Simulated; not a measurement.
# F6FeSn, r2SCAN +U: a self-consistent calculation at fixed positions

Program: an electronic-structure code (development build), plane waves with its own PAW datasets. The cell is strained, with displaced atoms. It was generated, and needn't be a real material.

## Input

Lengths are in Å, energies in eV and positions fractional. Keys for the starting density, mixing and convergence are left out.

```yaml
crystal:
  lattice:
    - [5.072787, 0.085811, 0.167439]
    - [-2.462079, 4.490397, -0.109843]
    - [-2.362685, 1.441363, 4.465526]
  atoms:
    - { symbol: F, position: [0.399786, 0.985349, 0.267919] }
    - { symbol: F, position: [0.994627, 0.176742, 0.255403] }
    - { symbol: F, position: [0.810814, 0.586861, 0.23702] }
    - { symbol: F, position: [0.575125, 0.009292, 0.728576] }
    - { symbol: F, position: [0.000535, 0.782005, 0.770375] }
    - { symbol: F, position: [0.197605, 0.429185, 0.748344] }
    - { symbol: Fe, position: [0.490067, 0.514707, 0.489451] }
    - { symbol: Sn, position: [0.995272, 0.986913, 0.992193] }
kpoints:
  mp_grid: { grid: [4, 4, 4], shift: [0.0, 0.0, 0.0] }
magnetization:
  spin_polarized: true
scf:
  occupations: { method: gaussian, width: 0.0976 }
hamiltonian:
  pseudopotentials: { kind: paw }
  xc: r2scan
  hubbard:
    projectors: all-electron-ortho-atomic
    sites: [{ species: Fe, l: d, u_eff: 6.01 }]
basis:
  ecutwfc: 500
```

## Result

- Free energy: -15383.6323 eV per cell, -1922.9540 eV per atom (its zero depends on the PAW datasets)
- Energy extrapolated to zero smearing: -15383.6323 eV per cell
- Valence electrons: 72
- k-points at the start of the run: 36
- Spin: collinear
- Total spin moment of the cell: about 4.0 μB

Electrons near each atom are the smooth valence density's integral over a sphere (radii in Å: F 0.96, Fe 1.40, Sn 1.40). The spheres may overlap, only waves up to 11 Å⁻¹ are summed, and the values aren't ionic charges. The spin moments are the program's own, from other spheres that don't overlap.

| Atom | Electrons | Spin moment, μB |
|---|---|---|
| F 1 | 6.76 | 0.01 |
| F 2 | 6.73 | 0.00 |
| F 3 | 6.78 | 0.01 |
| F 4 | 6.72 | 0.00 |
| F 5 | 6.77 | 0.00 |
| F 6 | 6.73 | 0.01 |
| Fe 7 | 14.41 | 3.63 |
| Sn 8 | 12.96 | 0.00 |

Eigenvalues of the Hubbard occupation matrices (spin up; spin down):

- Fe 7 3d: 1.00 1.00 1.00 1.00 1.00; 0.01 0.01 0.03 0.04 1.00

Long-wave Fourier components of the smooth valence density, as its integral over the cell times exp(-iG·r), in electrons:

| h k l | d, Å | Re | Im |
|---|---|---|---|
| 0 0 1 | 4.550 | -3.29 | -0.43 |
| 1 0 0 | 4.328 | 3.46 | -1.27 |
| 0 1 0 | 4.318 | 2.76 | 3.29 |
| 1 -1 -1 | 4.077 | 4.76 | -1.64 |
| 1 -1 0 | 3.783 | 16.1 | 0.37 |
| 0 1 1 | 3.752 | 15.0 | 0.29 |
| 1 0 -1 | 3.662 | 18.1 | 1.17 |
| 1 0 1 | 2.786 | 24.4 | 1.73 |
| 0 1 -1 | 2.744 | 20.4 | 1.17 |
| 1 1 0 | 2.634 | 5.19 | 0.80 |
| 1 -1 -2 | 2.608 | 20.3 | -0.68 |
| 1 -2 -1 | 2.556 | 7.48 | 1.55 |
| 2 -1 -1 | 2.531 | 1.24 | -0.06 |
| 1 -1 1 | 2.382 | -6.59 | -4.80 |

This state isn't known to be the ground state.
